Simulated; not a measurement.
# O8V2In2, BLYP: a self-consistent calculation at fixed positions

Program: an electronic-structure code (development build), plane waves with its own PAW datasets. The cell matches entry 2106117 of the Crystallography Open Database, at 1.042 times its volume per atom.

## Input

Lengths are in Å, energies in eV and positions fractional. Keys for the starting density, mixing and convergence are left out.

```yaml
crystal:
  lattice:
    - [2.92255015, 4.3303423, 0.0]
    - [2.92255015, -4.3303423, 0.0]
    - [0.0, 0.0, -6.68359083]
  atoms:
    - { symbol: O, position: [0.2503, 0.7497, 0.9566] }
    - { symbol: O, position: [0.7497, 0.2503, 0.4566] }
    - { symbol: O, position: [0.7497, 0.2503, 0.0434] }
    - { symbol: O, position: [0.2503, 0.7497, 0.5434] }
    - { symbol: V, position: [0.36258, 0.63742, 0.75] }
    - { symbol: V, position: [0.63742, 0.36258, 0.25] }
    - { symbol: O, position: [0.738, 0.7806, 0.75] }
    - { symbol: O, position: [0.262, 0.2194, 0.25] }
    - { symbol: O, position: [0.7806, 0.738, 0.25] }
    - { symbol: O, position: [0.2194, 0.262, 0.75] }
    - { symbol: In, position: [0.0, 0.0, 0.0] }
    - { symbol: In, position: [0.0, 0.0, 0.5] }
kpoints:
  mp_grid: { grid: [4, 4, 3], shift: [0.0, 0.0, 0.0] }
magnetization:
  spin_polarized: false
scf:
  occupations: { method: fermi_dirac }
  lower_state_search: "off"
hamiltonian:
  pseudopotentials: { kind: paw }
  xc: blyp
basis:
  ecutwfc: 420
```

## Result

- Free energy: -21626.2921 eV per cell, -1802.1910 eV per atom (its zero depends on the PAW datasets)
- Energy extrapolated to zero smearing: -21626.2921 eV per cell
- Valence electrons: 100
- k-points at the start of the run: 14
- Spin: not polarised

Electrons near each atom are the smooth valence density's integral over a sphere (radii in Å: O 0.95, V 1.40, In 1.40). The spheres may overlap, only waves up to 11 Å⁻¹ are summed, and the values aren't ionic charges.

| Atom | Electrons |
|---|---|
| O 1 | 5.69 |
| O 2 | 5.69 |
| O 3 | 5.69 |
| O 4 | 5.69 |
| V 5 | 14.28 |
| V 6 | 14.28 |
| O 7 | 5.70 |
| O 8 | 5.70 |
| O 9 | 5.70 |
| O 10 | 5.70 |
| In 11 | 11.49 |
| In 12 | 11.49 |

Long-wave Fourier components of the smooth valence density, as its integral over the cell times exp(-iG·r), in electrons:

| h k l | d, Å | Re | Im |
|---|---|---|---|
| 0 1 0 | 4.845 | 7.69 | 0.00 |
| 1 0 0 | 4.845 | 7.69 | 0.00 |
| 1 -1 0 | 4.330 | 15.0 | 0.00 |
| 0 1 1 | 3.923 | -19.8 | 0.00 |
| 0 1 -1 | 3.923 | 19.8 | 0.00 |
| 1 0 1 | 3.923 | 19.8 | 0.00 |
| 1 0 -1 | 3.923 | -19.8 | 0.00 |
| 1 -1 1 | 3.634 | -23.3 | 0.00 |
| 1 -1 -1 | 3.634 | 23.3 | 0.00 |
| 0 0 2 | 3.342 | -4.25 | 0.00 |
| 1 1 0 | 2.923 | 30.6 | 0.00 |
| 0 1 2 | 2.751 | 22.9 | 0.00 |
| 0 1 -2 | 2.751 | 22.9 | 0.00 |
| 1 0 2 | 2.751 | 22.9 | 0.00 |

This state isn't known to be the ground state.
